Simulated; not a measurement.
# C4NSiAlPH9, PBEsol: a self-consistent calculation at fixed positions

Program: an electronic-structure code (development build), plane waves with its own PAW datasets. The system is an isolated atom, molecule or cluster in a periodic box.

## Input

Lengths are in Å, energies in eV and positions fractional. Keys for the starting density, mixing and convergence are left out.

```yaml
crystal:
  lattice:
    - [13.564504, 0.0, 0.0]
    - [0.0, 11.598469, 0.0]
    - [0.0, 0.0, 12.520503]
  atoms:
    - { symbol: C, position: [0.54651752, 0.598333569, 0.48381592] }
    - { symbol: "N", position: [0.624843145, 0.63137368, 0.431597292] }
    - { symbol: C, position: [0.665414914, 0.530741983, 0.390978827] }
    - { symbol: Si, position: [0.713240244, 0.413383196, 0.341595393] }
    - { symbol: C, position: [0.458636341, 0.595625773, 0.442615622] }
    - { symbol: C, position: [0.444228279, 0.613313822, 0.324934992] }
    - { symbol: Al, position: [0.349651326, 0.561483707, 0.52999036] }
    - { symbol: P, position: [0.340162999, 0.388481828, 0.625225915] }
    - { symbol: H, position: [0.55609622, 0.59452328, 0.569235057] }
    - { symbol: H, position: [0.681555658, 0.656337093, 0.477883389] }
    - { symbol: H, position: [0.741393981, 0.302441839, 0.303441135] }
    - { symbol: H, position: [0.387254643, 0.552114839, 0.295002693] }
    - { symbol: H, position: [0.442891719, 0.697558161, 0.303448597] }
    - { symbol: H, position: [0.523462734, 0.583149767, 0.280169446] }
    - { symbol: H, position: [0.258606019, 0.660349133, 0.546994531] }
    - { symbol: H, position: [0.31589376, 0.441625458, 0.719830554] }
    - { symbol: H, position: [0.432079603, 0.381865546, 0.629620777] }
kpoints:
  mp_grid: { grid: [1, 1, 1], shift: [0.0, 0.0, 0.0] }
magnetization:
  spin_polarized: false
scf:
  occupations: { method: gaussian, width: 0.1013 }
  lower_state_search: "off"
hamiltonian:
  pseudopotentials: { kind: paw }
  xc: pbesol
basis:
  ecutwfc: 420
```

## Result

- Free energy: -3383.5380 eV per cell, -199.0316 eV per atom (its zero depends on the PAW datasets)
- Energy extrapolated to zero smearing: -3383.5380 eV per cell
- Valence electrons: 42
- k-points at the start of the run: 1
- Spin: not polarised

Electrons near each atom are the smooth valence density's integral over a sphere (radii in Å: C 1.06, N 1.02, Si 1.40, Al 1.40, P 1.39, H 0.66). The spheres may overlap, only waves up to 11 Å⁻¹ are summed, and the values aren't ionic charges.

| Atom | Electrons |
|---|---|
| C 1 | 5.16 |
| N 2 | 5.77 |
| C 3 | 4.20 |
| Si 4 | 3.96 |
| C 5 | 4.64 |
| C 6 | 4.56 |
| Al 7 | 2.41 |
| P 8 | 5.12 |
| H 9 | 0.89 |
| H 10 | 0.98 |
| H 11 | 0.68 |
| H 12 | 0.84 |
| H 13 | 0.96 |
| H 14 | 0.70 |
| H 15 | 0.63 |
| H 16 | 0.75 |
| H 17 | 0.87 |

Long-wave Fourier components of the smooth valence density, as its integral over the cell times exp(-iG·r), in electrons:

| h k l | d, Å | Re | Im |
|---|---|---|---|
| 1 0 0 | 13.565 | -27.0 | 1.96 |
| 0 0 1 | 12.521 | -29.5 | -10.4 |
| 0 1 0 | 11.598 | -31.4 | 9.32 |
| 1 0 1 | 9.200 | 28.9 | 5.31 |
| 1 0 -1 | 9.200 | 9.73 | -9.44 |
| 1 1 0 | 8.815 | 18.7 | -11.1 |
| 1 -1 0 | 8.815 | 22.0 | 7.75 |
| 0 1 1 | 8.509 | 28.9 | -0.77 |
| 0 1 -1 | 8.509 | 15.2 | -16.3 |
| 1 1 1 | 7.208 | -26.2 | 0.05 |
| 1 1 -1 | 7.208 | 1.38 | 18.3 |
| 1 -1 1 | 7.208 | -17.6 | -7.34 |
| 1 -1 -1 | 7.208 | -16.3 | -3.68 |
| 2 0 0 | 6.782 | 1.96 | 0.03 |

This state isn't known to be the ground state.
